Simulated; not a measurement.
# KAlSe2As8, PBEsol: a self-consistent calculation at fixed positions

Program: an electronic-structure code (development build), plane waves with its own PAW datasets. The cell is a known structure type with other elements put in, at an estimated volume. It was generated, and needn't be a real material.

## Input

Lengths are in Å, energies in eV and positions fractional. Keys for the starting density, mixing and convergence are left out.

```yaml
crystal:
  lattice:
    - [5.646121, 0.0, 0.0]
    - [-2.823061, 4.88969, 0.0]
    - [0.0, 0.0, 9.550175]
  atoms:
    - { symbol: K, position: [0.0, 0.0, 0.0] }
    - { symbol: Al, position: [0.0, 0.0, 0.5] }
    - { symbol: Se, position: [0.3333, 0.6667, 0.222] }
    - { symbol: Se, position: [0.6667, 0.3333, 0.778] }
    - { symbol: As, position: [0.3333, 0.6667, 0.016] }
    - { symbol: As, position: [0.6667, 0.3333, 0.984] }
    - { symbol: As, position: [0.328, 0.344, 0.317] }
    - { symbol: As, position: [0.656, 0.984, 0.317] }
    - { symbol: As, position: [0.016, 0.672, 0.317] }
    - { symbol: As, position: [0.344, 0.328, 0.683] }
    - { symbol: As, position: [0.984, 0.656, 0.683] }
    - { symbol: As, position: [0.672, 0.016, 0.683] }
kpoints:
  mp_grid: { grid: [4, 4, 2], shift: [0.0, 0.0, 0.5] }
magnetization:
  spin_polarized: false
scf:
  occupations: { method: fermi_dirac, width: 0.0199 }
  lower_state_search: "off"
hamiltonian:
  pseudopotentials: { kind: paw }
  xc: pbesol
basis:
  ecutwfc: 420
```

## Result

- Free energy: -51375.1306 eV per cell, -4281.2609 eV per atom (its zero depends on the PAW datasets)
- Energy extrapolated to zero smearing: -51375.1265 eV per cell
- Valence electrons: 164
- k-points at the start of the run: 10
- Spin: not polarised

Electrons near each atom are the smooth valence density's integral over a sphere (radii in Å: K 1.40, Al 1.40, Se 1.40, As 1.40). The spheres may overlap, only waves up to 11 Å⁻¹ are summed, and the values aren't ionic charges.

| Atom | Electrons |
|---|---|
| K 1 | 7.89 |
| Al 2 | 2.16 |
| Se 3 | 16.96 |
| Se 4 | 16.96 |
| As 5 | 14.49 |
| As 6 | 14.49 |
| As 7 | 14.39 |
| As 8 | 14.40 |
| As 9 | 14.39 |
| As 10 | 14.39 |
| As 11 | 14.40 |
| As 12 | 14.39 |

Long-wave Fourier components of the smooth valence density, as its integral over the cell times exp(-iG·r), in electrons:

| h k l | d, Å | Re | Im |
|---|---|---|---|
| 0 0 1 | 9.550 | 4.57 | 0.00 |
| 0 1 0 | 4.890 | -18.4 | 0.00 |
| 1 0 0 | 4.890 | -18.4 | 0.00 |
| 1 -1 0 | 4.890 | -18.5 | 0.00 |
| 0 0 2 | 4.775 | -42.1 | 0.00 |
| 0 1 1 | 4.352 | 18.7 | 0.00 |
| 0 1 -1 | 4.352 | -36.3 | 0.00 |
| 1 0 1 | 4.352 | -36.3 | 0.00 |
| 1 0 -1 | 4.352 | 18.7 | 0.00 |
| 1 -1 1 | 4.352 | 18.7 | 0.00 |
| 1 -1 -1 | 4.352 | -36.3 | 0.00 |
| 0 1 2 | 3.416 | 15.2 | 0.00 |
| 0 1 -2 | 3.416 | -1.24 | 0.00 |
| 1 0 2 | 3.416 | -1.24 | 0.00 |

This state isn't known to be the ground state.
